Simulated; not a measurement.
# Bi2In2Ba2, PBE: a self-consistent calculation at fixed positions

Program: an electronic-structure code (development build), plane waves with its own PAW datasets. The cell is a known structure type with other elements put in, then strained and with its atoms displaced. It was generated, and needn't be a real material.

## Input

Lengths are in Å, energies in eV and positions fractional. Keys for the starting density, mixing and convergence are left out.

```yaml
crystal:
  lattice:
    - [2.601618, 4.482085, 0.030903]
    - [-2.447568, 4.393145, -0.007222]
    - [0.072108, 0.025859, 9.564527]
  atoms:
    - { symbol: Bi, position: [0.340964, 0.336461, 0.754118] }
    - { symbol: Bi, position: [0.665866, 0.650571, 0.242281] }
    - { symbol: In, position: [0.98385, 0.971276, 0.981098] }
    - { symbol: In, position: [0.973396, 0.017766, 0.498316] }
    - { symbol: Ba, position: [0.357214, 0.329734, 0.240933] }
    - { symbol: Ba, position: [0.669347, 0.670093, 0.767342] }
kpoints:
  mp_grid: { grid: [4, 4, 2], shift: [0.5, 0.0, 0.5] }
magnetization:
  spin_polarized: false
scf:
  occupations: { method: fermi_dirac }
  lower_state_search: "off"
hamiltonian:
  pseudopotentials: { kind: paw }
  xc: pbe
basis:
  ecutwfc: 420
```

## Result

- Free energy: -47886.5748 eV per cell, -7981.0958 eV per atom (its zero depends on the PAW datasets)
- Energy extrapolated to zero smearing: -47886.5106 eV per cell
- Valence electrons: 76
- k-points at the start of the run: 16
- Spin: not polarised

Electrons near each atom are the smooth valence density's integral over a sphere (radii in Å: Bi 1.40, In 1.40, Ba 1.40). The spheres may overlap, only waves up to 11 Å⁻¹ are summed, and the values aren't ionic charges.

| Atom | Electrons |
|---|---|
| Bi 1 | 13.06 |
| Bi 2 | 13.07 |
| In 3 | 11.32 |
| In 4 | 11.28 |
| Ba 5 | 7.57 |
| Ba 6 | 7.57 |

Long-wave Fourier components of the smooth valence density, as its integral over the cell times exp(-iG·r), in electrons:

| h k l | d, Å | Re | Im |
|---|---|---|---|
| 0 0 1 | 9.564 | 2.42 | 1.27 |
| 0 0 2 | 4.782 | -15.2 | 2.74 |
| 1 0 0 | 4.454 | 1.60 | 3.43 |
| 1 1 0 | 4.436 | 4.68 | 3.53 |
| 0 1 0 | 4.322 | 1.88 | 0.18 |
| 1 0 1 | 4.062 | 8.03 | 1.23 |
| 1 1 1 | 4.032 | -10.9 | 1.47 |
| 1 1 -1 | 4.016 | 8.60 | 1.79 |
| 1 0 -1 | 4.013 | -9.69 | -1.48 |
| 0 1 -1 | 3.954 | -8.80 | 1.40 |
| 0 1 1 | 3.923 | 6.85 | 4.71 |
| 1 0 2 | 3.285 | 29.0 | 3.79 |
| 1 1 2 | 3.260 | 25.8 | 4.22 |
| 1 1 -2 | 3.244 | 26.8 | 0.54 |

This state isn't known to be the ground state.
